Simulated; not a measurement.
# La2Ni2O6, a composed functional: a self-consistent calculation at fixed positions

Program: an electronic-structure code (development build), plane waves with its own PAW datasets. The cell is strained, with displaced atoms. It was generated, and needn't be a real material.

## Input

Lengths are in Å, energies in eV and positions fractional. Keys for the starting density, mixing and convergence are left out.

```yaml
crystal:
  lattice:
    - [2.658871, 1.522024, 4.37423]
    - [-2.694146, 1.673608, 4.34161]
    - [0.113639, -3.238498, 4.373373]
  atoms:
    - { symbol: La, position: [0.231593, 0.240143, 0.261548] }
    - { symbol: La, position: [0.729016, 0.747948, 0.739468] }
    - { symbol: Ni, position: [0.982333, 0.001345, 0.023136] }
    - { symbol: Ni, position: [0.533377, 0.515545, 0.465101] }
    - { symbol: O, position: [0.79914, 0.699878, 0.243564] }
    - { symbol: O, position: [0.266236, 0.800314, 0.693402] }
    - { symbol: O, position: [0.708923, 0.222345, 0.804803] }
    - { symbol: O, position: [0.226235, 0.317069, 0.716617] }
    - { symbol: O, position: [0.753586, 0.180173, 0.293308] }
    - { symbol: O, position: [0.285464, 0.75435, 0.23168] }
kpoints:
  mp_grid: { grid: [3, 2, 2], shift: [0, 0, 0] }
magnetization:
  spin_polarized: false
scf:
  occupations: { method: fermi_dirac }
hamiltonian:
  pseudopotentials: { kind: paw }
  xc:
    exchange: pbe
    correlation: pbe
    exx: [{ coeff: 0.2, omega: 0.76 }, { coeff: 0.039 }]
basis:
  ecutwfc: 420
```

## Result

The hybrid ran on the mesh above. Its free energy and density were then corrected to a 4×4×4 mesh, by adding the change that a PBE run showed between the two meshes.

- Free energy: -27591.7492 eV per cell, -2759.1749 eV per atom (its zero depends on the PAW datasets)
- Valence electrons: 94
- k-points at the start of the run: 8
- Spin: not polarised

Electrons near each atom are the smooth valence density's integral over a sphere (radii in Å: La 1.40, Ni 1.38, O 0.95). The spheres may overlap, only waves up to 11 Å⁻¹ are summed, and the values aren't ionic charges.

| Atom | Electrons |
|---|---|
| La 1 | 8.17 |
| La 2 | 8.15 |
| Ni 3 | 18.77 |
| Ni 4 | 18.85 |
| O 5 | 5.81 |
| O 6 | 5.70 |
| O 7 | 5.66 |
| O 8 | 5.64 |
| O 9 | 5.81 |
| O 10 | 5.71 |

Long-wave Fourier components of the smooth valence density, as its integral over the cell times exp(-iG·r), in electrons:

| h k l | d, Å | Re | Im |
|---|---|---|---|
| 0 0 1 | 4.541 | -2.52 | -6.09 |
| 0 1 0 | 4.480 | 1.58 | 1.90 |
| 1 1 1 | 4.363 | 0.07 | 0.88 |
| 1 0 0 | 4.326 | -0.40 | 4.59 |
| 1 0 1 | 3.891 | 27.7 | -0.52 |
| 1 1 0 | 3.875 | 26.5 | -2.61 |
| 0 1 1 | 3.735 | 27.7 | -1.61 |
| 0 1 -1 | 2.829 | 23.4 | -2.02 |
| 1 1 2 | 2.717 | 23.6 | 1.76 |
| 1 0 -1 | 2.693 | 21.8 | 2.25 |
| 1 2 1 | 2.685 | 24.8 | -1.67 |
| 1 -1 0 | 2.673 | 22.4 | 1.90 |
| 2 1 1 | 2.670 | 23.1 | -0.49 |
| 1 0 2 | 2.386 | -7.78 | -4.99 |

This state isn't known to be the ground state.
